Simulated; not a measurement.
# Li4In4S8, PBE: a self-consistent calculation at fixed positions

Program: an electronic-structure code (development build), plane waves with its own PAW datasets. The cell is strained, with displaced atoms. It was generated, and needn't be a real material.

## Input

Lengths are in Å, energies in eV and positions fractional. Keys for the starting density, mixing and convergence are left out.

```yaml
crystal:
  lattice:
    - [6.561379, -0.043808, -0.078689]
    - [-0.046602, 6.586807, -0.193882]
    - [-0.097844, -0.226623, 7.888393]
  atoms:
    - { symbol: Li, position: [0.573948, 0.079256, 0.414676] }
    - { symbol: Li, position: [0.596035, 0.59394, 0.112122] }
    - { symbol: Li, position: [0.055319, 0.883529, 0.632273] }
    - { symbol: Li, position: [0.071302, 0.362986, 0.875644] }
    - { symbol: In, position: [0.080007, 0.398885, 0.352878] }
    - { symbol: In, position: [0.0332, 0.891474, 0.115252] }
    - { symbol: In, position: [0.581364, 0.593837, 0.623725] }
    - { symbol: In, position: [0.5474, 0.104672, 0.864026] }
    - { symbol: S, position: [0.154208, 0.564697, 0.134756] }
    - { symbol: S, position: [0.198276, 0.115468, 0.396996] }
    - { symbol: S, position: [0.734867, 0.436322, 0.877661] }
    - { symbol: S, position: [0.692207, 0.931358, 0.611899] }
    - { symbol: S, position: [0.707243, 0.396881, 0.389176] }
    - { symbol: S, position: [0.683721, 0.913543, 0.099605] }
    - { symbol: S, position: [0.175096, 0.562976, 0.632461] }
    - { symbol: S, position: [0.205394, 0.111373, 0.875181] }
kpoints:
  mp_grid: { grid: [3, 3, 3], shift: [0.5, 0.0, 0.0] }
magnetization:
  spin_polarized: false
scf:
  occupations: { method: fermi_dirac }
  lower_state_search: "off"
hamiltonian:
  pseudopotentials: { kind: paw }
  xc: pbe
basis:
  ecutwfc: 420
```

## Result

- Free energy: -30436.8258 eV per cell, -1902.3016 eV per atom (its zero depends on the PAW datasets)
- Energy extrapolated to zero smearing: -30436.8258 eV per cell
- Valence electrons: 112
- k-points at the start of the run: 14
- Spin: not polarised

Electrons near each atom are the smooth valence density's integral over a sphere (radii in Å: Li 1.40, In 1.40, S 1.32). The spheres may overlap, only waves up to 11 Å⁻¹ are summed, and the values aren't ionic charges.

| Atom | Electrons |
|---|---|
| Li 1 | 3.27 |
| Li 2 | 2.96 |
| Li 3 | 2.88 |
| Li 4 | 3.66 |
| In 5 | 12.14 |
| In 6 | 11.56 |
| In 7 | 11.59 |
| In 8 | 11.68 |
| S 9 | 5.63 |
| S 10 | 5.58 |
| S 11 | 5.40 |
| S 12 | 5.52 |
| S 13 | 5.45 |
| S 14 | 5.48 |
| S 15 | 5.36 |
| S 16 | 5.53 |

Long-wave Fourier components of the smooth valence density, as the integral over the cell of the density times exp(-iG·r), in electrons:

| h k l | d, Å | Re | Im |
|---|---|---|---|
| 0 0 1 | 7.877 | 0.25 | 1.85 |
| 0 1 0 | 6.578 | -1.95 | -3.34 |
| 1 0 0 | 6.559 | 3.18 | 2.59 |
| 0 1 -1 | 5.200 | 16.2 | -0.47 |
| 1 0 -1 | 5.104 | 11.2 | 22.3 |
| 1 0 1 | 4.979 | -5.58 | -21.4 |
| 0 1 1 | 4.910 | 16.6 | 3.64 |
| 1 -1 0 | 4.680 | 1.44 | -0.32 |
| 1 1 0 | 4.611 | -8.45 | 1.77 |
| 1 1 -1 | 4.085 | -0.03 | 9.41 |
| 1 -1 1 | 4.066 | 0.54 | -10.6 |
| 1 -1 -1 | 3.982 | -6.82 | -10.0 |
| 0 0 2 | 3.938 | 1.54 | -0.46 |
| 1 1 1 | 3.881 | 4.46 | 10.1 |

This state isn't known to be the ground state.
